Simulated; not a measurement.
# CaPb3, a composed functional: a self-consistent calculation at fixed positions

Program: an electronic-structure code (development build), plane waves with its own PAW datasets. The cell is strained, with displaced atoms. It was generated, and needn't be a real material.

## Input

Lengths are in Å, energies in eV and positions fractional. Keys for the starting density, mixing and convergence are left out.

```yaml
crystal:
  lattice:
    - [4.803722, -0.066756, 0.028919]
    - [-0.066756, 4.969188, -0.002212]
    - [0.028919, -0.002212, 4.948568]
  atoms:
    - { symbol: Ca, position: [0.994734, 0.003064, 0.998367] }
    - { symbol: Pb, position: [0.975589, 0.507276, 0.494882] }
    - { symbol: Pb, position: [0.509042, 0.997506, 0.494035] }
    - { symbol: Pb, position: [0.503523, 0.481577, 0.995377] }
kpoints:
  mp_grid: { grid: [4, 4, 4], shift: [0.0, 0.0, 0.5] }
magnetization:
  spin_polarized: false
scf:
  occupations: { method: methfessel_paxton, width: 0.0114 }
  lower_state_search: "off"
hamiltonian:
  pseudopotentials: { kind: paw }
  xc:
    exchange: { pbe: { weight: 1.0, kappa: 1.019, mu: 0.2742 } }
    correlation: lyp
basis:
  ecutwfc: 420
```

## Result

- Free energy: -37809.5338 eV per cell, -9452.3835 eV per atom (its zero depends on the PAW datasets)
- Energy extrapolated to zero smearing: -37809.5339 eV per cell
- Valence electrons: 52
- k-points at the start of the run: 32
- Spin: not polarised

Electrons near each atom are the smooth valence density's integral over a sphere (radii in Å: Ca 1.40, Pb 1.40). The spheres may overlap, only waves up to 11 Å⁻¹ are summed, and the values aren't ionic charges.

| Atom | Electrons |
|---|---|
| Ca 1 | 8.45 |
| Pb 2 | 12.07 |
| Pb 3 | 12.08 |
| Pb 4 | 12.07 |

Long-wave Fourier components of the smooth valence density, as its integral over the cell times exp(-iG·r), in electrons:

| h k l | d, Å | Re | Im |
|---|---|---|---|
| 0 1 0 | 4.968 | -3.07 | -0.74 |
| 0 0 1 | 4.948 | -3.15 | -0.36 |
| 1 0 0 | 4.802 | -3.23 | 2.74 |
| 0 1 -1 | 3.507 | -2.43 | -1.43 |
| 0 1 1 | 3.505 | -2.34 | -1.90 |
| 1 -1 0 | 3.501 | -2.34 | -1.95 |
| 1 0 1 | 3.467 | -2.27 | -1.54 |
| 1 0 -1 | 3.426 | -2.34 | -1.25 |
| 1 1 0 | 3.406 | -2.37 | 0.32 |
| 1 -1 1 | 2.870 | 26.5 | 0.95 |
| 1 -1 -1 | 2.846 | 26.3 | -0.56 |
| 1 1 1 | 2.816 | 26.1 | 1.92 |
| 1 1 -1 | 2.796 | 25.9 | 0.45 |
| 0 2 0 | 2.484 | 22.4 | 0.81 |

This state isn't known to be the ground state.
